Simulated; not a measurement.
# Hg4I4, PBE: a self-consistent calculation at fixed positions

Program: an electronic-structure code (development build), plane waves with its own PAW datasets. The cell is strained, with displaced atoms. It was generated, and needn't be a real material.

## Input

Lengths are in Å, energies in eV and positions fractional. Keys for the starting density, mixing and convergence are left out.

```yaml
crystal:
  lattice:
    - [-2.515895, 2.547038, 5.946995]
    - [5.02037, -0.003792, -0.003235]
    - [2.508311, 7.582927, -5.925537]
  atoms:
    - { symbol: Hg, position: [0.182013, 0.094951, 0.941318] }
    - { symbol: Hg, position: [0.674552, 0.125261, 0.432139] }
    - { symbol: Hg, position: [0.307686, 0.8641, 0.561066] }
    - { symbol: Hg, position: [0.826629, 0.891542, 0.052674] }
    - { symbol: I, position: [0.031038, 0.327473, 0.310607] }
    - { symbol: I, position: [0.498089, 0.327121, 0.844946] }
    - { symbol: I, position: [0.475146, 0.67257, 0.158773] }
    - { symbol: I, position: [0.992265, 0.708099, 0.668488] }
kpoints:
  mp_grid: { grid: [3, 4, 2], shift: [0.0, 0.5, 0.5] }
magnetization:
  spin_polarized: false
scf:
  occupations: { method: gaussian, width: 0.1048 }
  lower_state_search: "off"
hamiltonian:
  pseudopotentials: { kind: paw }
  xc: pbe
basis:
  ecutwfc: 420
```

## Result

- Free energy: -85306.4822 eV per cell, -10663.3103 eV per atom (its zero depends on the PAW datasets)
- Energy extrapolated to zero smearing: -85306.4822 eV per cell
- Valence electrons: 148
- k-points at the start of the run: 12
- Spin: not polarised

Electrons near each atom are the smooth valence density's integral over a sphere (radii in Å: Hg 1.40, I 1.40). The spheres may overlap, only waves up to 11 Å⁻¹ are summed, and the values aren't ionic charges.

| Atom | Electrons |
|---|---|
| Hg 1 | 18.63 |
| Hg 2 | 18.44 |
| Hg 3 | 18.53 |
| Hg 4 | 18.51 |
| I 5 | 15.05 |
| I 6 | 15.19 |
| I 7 | 15.09 |
| I 8 | 15.14 |

Long-wave Fourier components of the smooth valence density, as its integral over the cell times exp(-iG·r), in electrons:

| h k l | d, Å | Re | Im |
|---|---|---|---|
| 0 0 1 | 9.304 | 4.64 | -1.22 |
| 1 0 0 | 6.252 | 1.05 | -5.84 |
| 1 0 -1 | 5.940 | -19.4 | -0.23 |
| 1 0 1 | 4.666 | 16.2 | 0.55 |
| 0 0 2 | 4.652 | 19.9 | -0.05 |
| 1 -1 -1 | 4.627 | 10.8 | -2.71 |
| 0 1 0 | 4.622 | 25.7 | 2.88 |
| 1 -1 0 | 4.425 | 2.06 | -1.95 |
| 0 1 1 | 4.418 | -3.86 | 1.00 |
| 1 0 -2 | 4.295 | -2.09 | 5.72 |
| 1 -1 -2 | 3.908 | -3.08 | -5.63 |
| 0 1 -1 | 3.908 | 5.91 | -4.32 |
| 1 -1 1 | 3.568 | 101 | 3.78 |
| 0 1 2 | 3.563 | 101 | 4.33 |

This state isn't known to be the ground state.
